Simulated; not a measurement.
# O4PrClBi2, PBE: a self-consistent calculation at fixed positions

Program: an electronic-structure code (development build), plane waves with its own PAW datasets. The cell matches entry 1526486 of the Crystallography Open Database, at 0.984 times its volume per atom.

## Input

Lengths are in Å, energies in eV and positions fractional. Keys for the starting density, mixing and convergence are left out.

```yaml
crystal:
  lattice:
    - [3.897967, 0.0, 0.0]
    - [0.0, 3.897967, 0.0]
    - [0.0, 0.0, 8.955058]
  atoms:
    - { symbol: O, position: [0.5, 0.0, 0.839] }
    - { symbol: O, position: [0.0, 0.5, 0.839] }
    - { symbol: O, position: [0.5, 0.0, 0.161] }
    - { symbol: O, position: [0.0, 0.5, 0.161] }
    - { symbol: Pr, position: [0.0, 0.0, 0.0] }
    - { symbol: Cl, position: [0.0, 0.0, 0.5] }
    - { symbol: Bi, position: [0.5, 0.5, 0.7151] }
    - { symbol: Bi, position: [0.5, 0.5, 0.2849] }
kpoints:
  mp_grid: { grid: [5, 5, 2], shift: [0.0, 0.0, 0.5] }
magnetization:
  spin_polarized: false
scf:
  occupations: { method: fermi_dirac }
  lower_state_search: "off"
hamiltonian:
  pseudopotentials: { kind: paw }
  xc: pbe
basis:
  ecutwfc: 420
```

## Result

- Free energy: -35082.1147 eV per cell, -4385.2643 eV per atom (its zero depends on the PAW datasets)
- Energy extrapolated to zero smearing: -35081.8732 eV per cell
- Valence electrons: 74
- k-points at the start of the run: 6
- Spin: not polarised

Electrons near each atom are the smooth valence density's integral over a sphere (radii in Å: O 0.95, Pr 1.40, Cl 1.28, Bi 1.40). The spheres may overlap, only waves up to 11 Å⁻¹ are summed, and the values aren't ionic charges.

| Atom | Electrons |
|---|---|
| O 1 | 5.69 |
| O 2 | 5.69 |
| O 3 | 5.69 |
| O 4 | 5.69 |
| Pr 5 | 10.47 |
| Cl 6 | 6.18 |
| Bi 7 | 12.72 |
| Bi 8 | 12.72 |

Long-wave Fourier components of the smooth valence density, as its integral over the cell times exp(-iG·r), in electrons:

| h k l | d, Å | Re | Im |
|---|---|---|---|
| 0 0 1 | 8.955 | 11.5 | 0.00 |
| 0 0 2 | 4.478 | -15.0 | 0.00 |
| 0 1 0 | 3.898 | -7.22 | 0.00 |
| 1 0 0 | 3.898 | -7.22 | 0.00 |
| 0 1 1 | 3.574 | 6.76 | 0.00 |
| 0 1 -1 | 3.574 | 6.76 | 0.00 |
| 1 0 1 | 3.574 | 6.76 | 0.00 |
| 1 0 -1 | 3.574 | 6.76 | 0.00 |
| 0 0 3 | 2.985 | -6.34 | 0.00 |
| 0 1 2 | 2.940 | 22.7 | 0.00 |
| 0 1 -2 | 2.940 | 22.7 | 0.00 |
| 1 0 2 | 2.940 | 22.7 | 0.00 |
| 1 0 -2 | 2.940 | 22.7 | 0.00 |
| 1 1 0 | 2.756 | 5.28 | 0.00 |

This state isn't known to be the ground state.
